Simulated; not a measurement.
# TeNa2, r2SCAN: a self-consistent calculation at fixed positions

Program: an electronic-structure code (development build), plane waves with its own PAW datasets. The cell is a crystal's, with a point defect. It was generated, and needn't be a real material.

## Input

Lengths are in Å, energies in eV and positions fractional. Keys for the starting density, mixing and convergence are left out.

```yaml
crystal:
  lattice:
    - [0.00576, 3.590561, 3.5363]
    - [3.593926, 0.006409, 3.535651]
    - [3.636279, 3.632265, -0.035944]
  atoms:
    - { symbol: Te, position: [0.216884, 0.283591, 0.264986] }
    - { symbol: Na, position: [0.719817, 0.739461, 0.807203] }
    - { symbol: Na, position: [0.990544, 0.021891, 0.011459] }
kpoints:
  mp_grid: { grid: [4, 4, 4], shift: [0.5, 0.5, 0.0] }
magnetization:
  spin_polarized: false
scf:
  occupations: { method: fermi_dirac }
  lower_state_search: "off"
hamiltonian:
  pseudopotentials: { kind: paw }
  xc: r2scan
basis:
  ecutwfc: 500
```

## Result

- Free energy: -9974.8430 eV per cell, -3324.9477 eV per atom (its zero depends on the PAW datasets)
- Energy extrapolated to zero smearing: -9974.8430 eV per cell
- Valence electrons: 34
- k-points at the start of the run: 32
- Spin: not polarised

Electrons near each atom are the smooth valence density's integral over a sphere (radii in Å: Te 1.40, Na 1.40). The spheres may overlap, only waves up to 11 Å⁻¹ are summed, and the values aren't ionic charges.

| Atom | Electrons |
|---|---|
| Te 1 | 14.16 |
| Na 2 | 8.15 |
| Na 3 | 8.30 |

Long-wave Fourier components of the smooth valence density, as its integral over the cell times exp(-iG·r), in electrons:

| h k l | d, Å | Re | Im |
|---|---|---|---|
| 0 0 1 | 4.193 | 8.85 | -5.63 |
| 1 1 1 | 4.137 | 7.68 | 3.49 |
| 1 0 0 | 4.129 | 8.43 | -4.03 |
| 0 1 0 | 4.128 | 4.28 | -5.36 |
| 0 1 1 | 3.612 | -10.2 | 3.84 |
| 1 0 1 | 3.608 | -10.7 | -0.13 |
| 1 1 0 | 3.554 | -10.5 | -2.30 |
| 1 1 2 | 2.570 | 19.5 | -5.67 |
| 1 0 -1 | 2.546 | 19.0 | 6.40 |
| 0 1 -1 | 2.544 | 19.7 | 1.23 |
| 1 -1 0 | 2.536 | 19.4 | 5.17 |
| 1 2 1 | 2.520 | 19.5 | -4.35 |
| 2 1 1 | 2.519 | 20.0 | 0.84 |
| 0 1 2 | 2.191 | 4.55 | 0.01 |

This state isn't known to be the ground state.
